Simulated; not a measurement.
# CdTi3, r2SCAN: a self-consistent calculation at fixed positions

Program: an electronic-structure code (development build), plane waves with its own PAW datasets. The cell is a known structure type with other elements put in, then strained and with its atoms displaced. It was generated, and needn't be a real material.

## Input

Lengths are in Å, energies in eV and positions fractional. Keys for the starting density, mixing and convergence are left out.

```yaml
crystal:
  lattice:
    - [4.989964, 0.075328, -0.041577]
    - [0.075328, 5.10893, 0.007638]
    - [-0.041577, 0.007638, 5.195385]
  atoms:
    - { symbol: Cd, position: [0.995268, 0.997376, 0.974943] }
    - { symbol: Ti, position: [0.488676, 0.001977, 0.500874] }
    - { symbol: Ti, position: [0.996339, 0.493796, 0.517764] }
    - { symbol: Ti, position: [0.480694, 0.500502, 0.002359] }
kpoints:
  mp_grid: { grid: [4, 4, 4], shift: [0.5, 0.5, 0.5] }
magnetization:
  spin_polarized: false
scf:
  occupations: { method: cold, width: 0.0302 }
  lower_state_search: "off"
hamiltonian:
  pseudopotentials: { kind: paw }
  xc: r2scan
basis:
  ecutwfc: 500
```

## Result

- Free energy: -15774.9226 eV per cell, -3943.7306 eV per atom (its zero depends on the PAW datasets)
- Energy extrapolated to zero smearing: -15774.9221 eV per cell
- Valence electrons: 56
- k-points at the start of the run: 32
- Spin: not polarised

Electrons near each atom are the smooth valence density's integral over a sphere (radii in Å: Cd 1.40, Ti 1.40). The spheres may overlap, only waves up to 11 Å⁻¹ are summed, and the values aren't ionic charges.

| Atom | Electrons |
|---|---|
| Cd 1 | 18.54 |
| Ti 2 | 10.22 |
| Ti 3 | 10.23 |
| Ti 4 | 10.22 |

Long-wave Fourier components of the smooth valence density, as its integral over the cell times exp(-iG·r), in electrons:

| h k l | d, Å | Re | Im |
|---|---|---|---|
| 0 0 1 | 5.195 | 7.30 | 3.74 |
| 0 1 0 | 5.107 | 7.43 | -0.20 |
| 1 0 0 | 4.988 | 7.49 | -1.16 |
| 0 1 1 | 3.648 | 6.75 | 2.31 |
| 0 1 -1 | 3.636 | 6.75 | -0.90 |
| 1 0 -1 | 3.628 | 6.98 | -3.48 |
| 1 1 0 | 3.623 | 6.92 | 0.70 |
| 1 0 1 | 3.569 | 6.75 | 3.18 |
| 1 -1 0 | 3.516 | 6.89 | 0.67 |
| 1 1 -1 | 2.985 | 34.4 | 1.14 |
| 1 1 1 | 2.958 | 34.1 | 3.44 |
| 1 -1 -1 | 2.931 | 33.9 | 0.37 |
| 1 -1 1 | 2.893 | 33.5 | 2.64 |
| 0 0 2 | 2.597 | 30.3 | 2.05 |

This state isn't known to be the ground state.
